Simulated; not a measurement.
# Pr2F3, PBE +U: a self-consistent calculation at fixed positions

Program: an electronic-structure code (development build), plane waves with its own PAW datasets. The cell is a known structure type with other elements put in, at an estimated volume. It was generated, and needn't be a real material.

## Input

Lengths are in Å, energies in eV and positions fractional. Keys for the starting density, mixing and convergence are left out.

```yaml
crystal:
  lattice:
    - [4.00237874, 0.0, 0.0]
    - [-2.00118937, 3.4661641, 0.0]
    - [0.0, 0.0, 6.23747337]
  atoms:
    - { symbol: Pr, position: [0.3333, 0.6667, 0.25] }
    - { symbol: Pr, position: [0.6667, 0.3333, 0.75] }
    - { symbol: F, position: [0.25, 0.25, 0.0] }
    - { symbol: F, position: [0.75, 0.0, 0.0] }
    - { symbol: F, position: [0.0, 0.75, 0.0] }
kpoints:
  mp_grid: { grid: [5, 5, 3], shift: [0.0, 0.0, 0.0] }
magnetization:
  spin_polarized: true
scf:
  occupations: { method: fermi_dirac, width: 0.0118 }
hamiltonian:
  pseudopotentials: { kind: paw }
  xc: pbe
  hubbard:
    projectors: all-electron-ortho-atomic
    sites: [{ species: Pr, l: f, u_eff: 5.39 }]
basis:
  ecutwfc: 420
```

## Result

- Free energy: -16291.5071 eV per cell, -3258.3014 eV per atom (its zero depends on the PAW datasets)
- Energy extrapolated to zero smearing: -16291.5060 eV per cell
- Valence electrons: 47
- k-points at the start of the run: 38 (the crystal's symmetry wasn't imposed)
- Spin: collinear
- Total spin moment of the cell: about 5.0 μB

Electrons near each atom are the smooth valence density's integral over a sphere (radii in Å: Pr 1.40, F 0.96). The spheres may overlap, only waves up to 11 Å⁻¹ are summed, and the values aren't ionic charges. The spin moments are the program's own, from other spheres that don't overlap.

| Atom | Electrons | Spin moment, μB |
|---|---|---|
| Pr 1 | 10.53 | 1.92 |
| Pr 2 | 10.53 | 1.92 |
| F 3 | 6.91 | 0.00 |
| F 4 | 6.91 | 0.00 |
| F 5 | 6.91 | 0.00 |

Long-wave Fourier components of the smooth valence density, as its integral over the cell times exp(-iG·r), in electrons:

| h k l | d, Å | Re | Im |
|---|---|---|---|
| 0 0 1 | 6.237 | 19.8 | 0.00 |
| 0 1 0 | 3.466 | -0.87 | 0.00 |
| 1 0 0 | 3.466 | -0.87 | 0.00 |
| 1 -1 0 | 3.466 | -0.88 | 0.00 |
| 0 0 2 | 3.119 | 5.17 | 0.00 |
| 0 1 1 | 3.030 | 15.1 | 0.00 |
| 0 1 -1 | 3.030 | -4.55 | 0.00 |
| 1 0 1 | 3.030 | -4.55 | 0.00 |
| 1 0 -1 | 3.030 | 15.1 | 0.00 |
| 1 -1 1 | 3.030 | 15.1 | 0.00 |
| 1 -1 -1 | 3.030 | -4.55 | 0.00 |
| 0 1 2 | 2.318 | 8.24 | 0.00 |
| 0 1 -2 | 2.318 | 8.16 | 0.00 |
| 1 0 2 | 2.318 | 8.16 | 0.00 |

This state isn't known to be the ground state. An open f shell has many self-consistent states, and a run often ends in a higher one.
